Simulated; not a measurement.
# Tl2O, PBE: a self-consistent calculation at fixed positions

Program: an electronic-structure code (development build), plane waves with its own PAW datasets. The cell is a known structure type with other elements put in, then strained and with its atoms displaced. It was generated, and needn't be a real material.

## Input

Lengths are in Å, energies in eV and positions fractional. Keys for the starting density, mixing and convergence are left out.

```yaml
crystal:
  lattice:
    - [1.823221, 3.146579, 0.004472]
    - [-1.801137, 3.133829, 0.004588]
    - [-0.007533, -2.08569, 5.473069]
  atoms:
    - { symbol: Tl, position: [0.250485, 0.267589, 0.789579] }
    - { symbol: Tl, position: [0.790284, 0.65271, 0.262572] }
    - { symbol: O, position: [0.948407, 0.01125, 0.040086] }
kpoints:
  mp_grid: { grid: [6, 6, 4], shift: [0.5, 0.5, 0.0] }
magnetization:
  spin_polarized: false
scf:
  occupations: { method: fermi_dirac }
  lower_state_search: "off"
hamiltonian:
  pseudopotentials: { kind: paw }
  xc: pbe
basis:
  ecutwfc: 420
```

## Result

- Free energy: -23454.2869 eV per cell, -7818.0956 eV per atom (its zero depends on the PAW datasets)
- Energy extrapolated to zero smearing: -23454.2811 eV per cell
- Valence electrons: 32
- k-points at the start of the run: 72
- Spin: not polarised

Electrons near each atom are the smooth valence density's integral over a sphere (radii in Å: Tl 1.40, O 0.95). The spheres may overlap, only waves up to 11 Å⁻¹ are summed, and the values aren't ionic charges.

| Atom | Electrons |
|---|---|
| Tl 1 | 11.27 |
| Tl 2 | 11.34 |
| O 3 | 5.59 |

Long-wave Fourier components of the smooth valence density, as its integral over the cell times exp(-iG·r), in electrons:

| h k l | d, Å | Re | Im |
|---|---|---|---|
| 0 0 1 | 5.476 | 7.03 | -1.67 |
| 1 0 0 | 3.093 | 6.17 | 1.27 |
| 1 1 -1 | 3.083 | 6.09 | 2.83 |
| 0 1 0 | 3.075 | -0.19 | -1.54 |
| 1 0 -1 | 2.939 | -9.54 | 1.87 |
| 1 1 0 | 2.936 | -8.79 | -0.48 |
| 0 1 -1 | 2.923 | -7.53 | -4.39 |
| 0 0 2 | 2.738 | -7.94 | 1.95 |
| 1 0 1 | 2.501 | 14.5 | -2.90 |
| 1 1 -2 | 2.491 | 12.7 | 7.47 |
| 0 1 1 | 2.491 | 13.6 | -0.41 |
| 1 1 1 | 2.273 | 0.58 | 0.12 |
| 1 0 -2 | 2.272 | -0.28 | 2.05 |
| 0 1 -2 | 2.264 | 4.74 | 2.47 |

This state isn't known to be the ground state.
